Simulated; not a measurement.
# Au4In5Rb, a composed functional: a self-consistent calculation at fixed positions

Program: an electronic-structure code (development build), plane waves with its own PAW datasets. The cell is a crystal's, with a point defect. It was generated, and needn't be a real material.

## Input

Lengths are in Å, energies in eV and positions fractional. Keys for the starting density, mixing and convergence are left out.

```yaml
crystal:
  lattice:
    - [7.962557, -0.024774, -0.1842]
    - [-4.002734, 6.49008, -0.010629]
    - [-0.102276, -0.065864, 4.522067]
  atoms:
    - { symbol: Au, position: [0.334496, 0.681458, 0.025762] }
    - { symbol: Au, position: [0.767306, 0.185076, 0.517121] }
    - { symbol: Au, position: [0.413273, 0.202961, 0.49307] }
    - { symbol: Au, position: [0.791554, 0.576825, 0.492568] }
    - { symbol: In, position: [0.200998, 0.806165, 0.478209] }
    - { symbol: In, position: [0.586464, 0.766686, 0.481615] }
    - { symbol: In, position: [0.553953, 0.472073, 0.046997] }
    - { symbol: In, position: [0.944866, 0.487989, 0.982683] }
    - { symbol: In, position: [0.526089, 0.060713, 0.973674] }
    - { symbol: Rb, position: [0.996301, 0.985315, 0.007675] }
kpoints:
  mp_grid: { grid: [3, 3, 4], shift: [0.0, 0.0, 0.0] }
magnetization:
  spin_polarized: false
scf:
  occupations: { method: fermi_dirac }
  lower_state_search: "off"
hamiltonian:
  pseudopotentials: { kind: paw }
  xc: { exchange: r2scan, correlation: pbesol }
basis:
  ecutwfc: 500
```

## Result

- Free energy: -84099.1625 eV per cell, -8409.9162 eV per atom (its zero depends on the PAW datasets)
- Energy extrapolated to zero smearing: -84099.0899 eV per cell
- Valence electrons: 150
- k-points at the start of the run: 19
- Spin: not polarised

Electrons near each atom are the smooth valence density's integral over a sphere (radii in Å: Au 1.40, In 1.40, Rb 1.40). The spheres may overlap, only waves up to 11 Å⁻¹ are summed, and the values aren't ionic charges.

| Atom | Electrons |
|---|---|
| Au 1 | 18.10 |
| Au 2 | 17.95 |
| Au 3 | 18.02 |
| Au 4 | 18.11 |
| In 5 | 11.60 |
| In 6 | 11.58 |
| In 7 | 11.64 |
| In 8 | 11.56 |
| In 9 | 11.66 |
| Rb 10 | 7.53 |

Long-wave Fourier components of the smooth valence density, as its integral over the cell times exp(-iG·r), in electrons:

| h k l | d, Å | Re | Im |
|---|---|---|---|
| 1 -1 0 | 6.802 | -25.7 | -19.1 |
| 1 0 0 | 6.757 | -27.2 | 14.6 |
| 0 1 0 | 6.475 | -9.97 | 6.94 |
| 0 0 1 | 4.517 | -15.0 | -5.15 |
| 2 -1 0 | 3.978 | -4.29 | 0.94 |
| 1 0 -1 | 3.854 | 5.14 | -24.5 |
| 1 -2 0 | 3.806 | 8.02 | 7.37 |
| 1 -1 -1 | 3.804 | -2.90 | 24.7 |
| 1 1 0 | 3.783 | 9.06 | -5.61 |
| 0 1 -1 | 3.759 | -16.4 | 5.62 |
| 1 -1 1 | 3.723 | -4.24 | 15.1 |
| 1 0 1 | 3.663 | -1.88 | -16.3 |
| 0 1 1 | 3.652 | -5.29 | 13.6 |
| 2 -2 0 | 3.401 | -0.53 | -20.6 |

This state isn't known to be the ground state.
